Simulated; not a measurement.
# Co4O4, PBE: a self-consistent calculation at fixed positions

Program: an electronic-structure code (development build), plane waves with its own PAW datasets. The cell is a known structure type with other elements put in, at an estimated volume. It was generated, and needn't be a real material.

## Input

Lengths are in Å, energies in eV and positions fractional. Keys for the starting density, mixing and convergence are left out.

```yaml
crystal:
  lattice:
    - [4.806031, 0.0, 0.0]
    - [0.0, 4.357102, 0.0]
    - [0.0, 0.0, 2.816322]
  atoms:
    - { symbol: Co, position: [0.2, 0.005, 0.25] }
    - { symbol: Co, position: [0.8, 0.995, 0.75] }
    - { symbol: Co, position: [0.7, 0.495, 0.75] }
    - { symbol: Co, position: [0.3, 0.505, 0.25] }
    - { symbol: O, position: [0.57, 0.19, 0.25] }
    - { symbol: O, position: [0.43, 0.81, 0.75] }
    - { symbol: O, position: [0.07, 0.31, 0.75] }
    - { symbol: O, position: [0.93, 0.69, 0.25] }
kpoints:
  mp_grid: { grid: [4, 4, 6], shift: [0.0, 0.5, 0.5] }
magnetization:
  spin_polarized: false
scf:
  occupations: { method: fermi_dirac, width: 0.0129 }
  lower_state_search: "off"
hamiltonian:
  pseudopotentials: { kind: paw }
  xc: pbe
basis:
  ecutwfc: 420
```

## Result

- Free energy: -22764.1211 eV per cell, -2845.5151 eV per atom (its zero depends on the PAW datasets)
- Energy extrapolated to zero smearing: -22764.1178 eV per cell
- Valence electrons: 92
- k-points at the start of the run: 18
- Spin: not polarised

Electrons near each atom are the smooth valence density's integral over a sphere (radii in Å: Co 1.39, O 0.95). The spheres may overlap, only waves up to 11 Å⁻¹ are summed, and the values aren't ionic charges.

| Atom | Electrons |
|---|---|
| Co 1 | 18.02 |
| Co 2 | 18.02 |
| Co 3 | 18.02 |
| Co 4 | 18.02 |
| O 5 | 5.79 |
| O 6 | 5.79 |
| O 7 | 5.79 |
| O 8 | 5.79 |

Long-wave Fourier components of the smooth valence density, as its integral over the cell times exp(-iG·r), in electrons:

| h k l | d, Å | Re | Im |
|---|---|---|---|
| 1 1 0 | 3.228 | 10.0 | 0.00 |
| 1 -1 0 | 3.228 | 10.0 | 0.00 |
| 1 0 1 | 2.430 | -36.1 | 0.00 |
| 1 0 -1 | 2.430 | 36.1 | 0.00 |
| 2 0 0 | 2.403 | -26.4 | 0.00 |
| 0 2 0 | 2.179 | 31.6 | 0.00 |
| 1 1 1 | 2.122 | 10.4 | 0.00 |
| 1 1 -1 | 2.122 | -10.4 | 0.00 |
| 1 -1 1 | 2.122 | -10.4 | 0.00 |
| 1 -1 -1 | 2.122 | 10.4 | 0.00 |
| 2 1 0 | 2.104 | -9.90 | 0.00 |
| 2 -1 0 | 2.104 | 9.90 | 0.00 |
| 1 2 0 | 1.984 | 1.23 | 0.00 |
| 1 -2 0 | 1.984 | -1.23 | 0.00 |

This state isn't known to be the ground state.
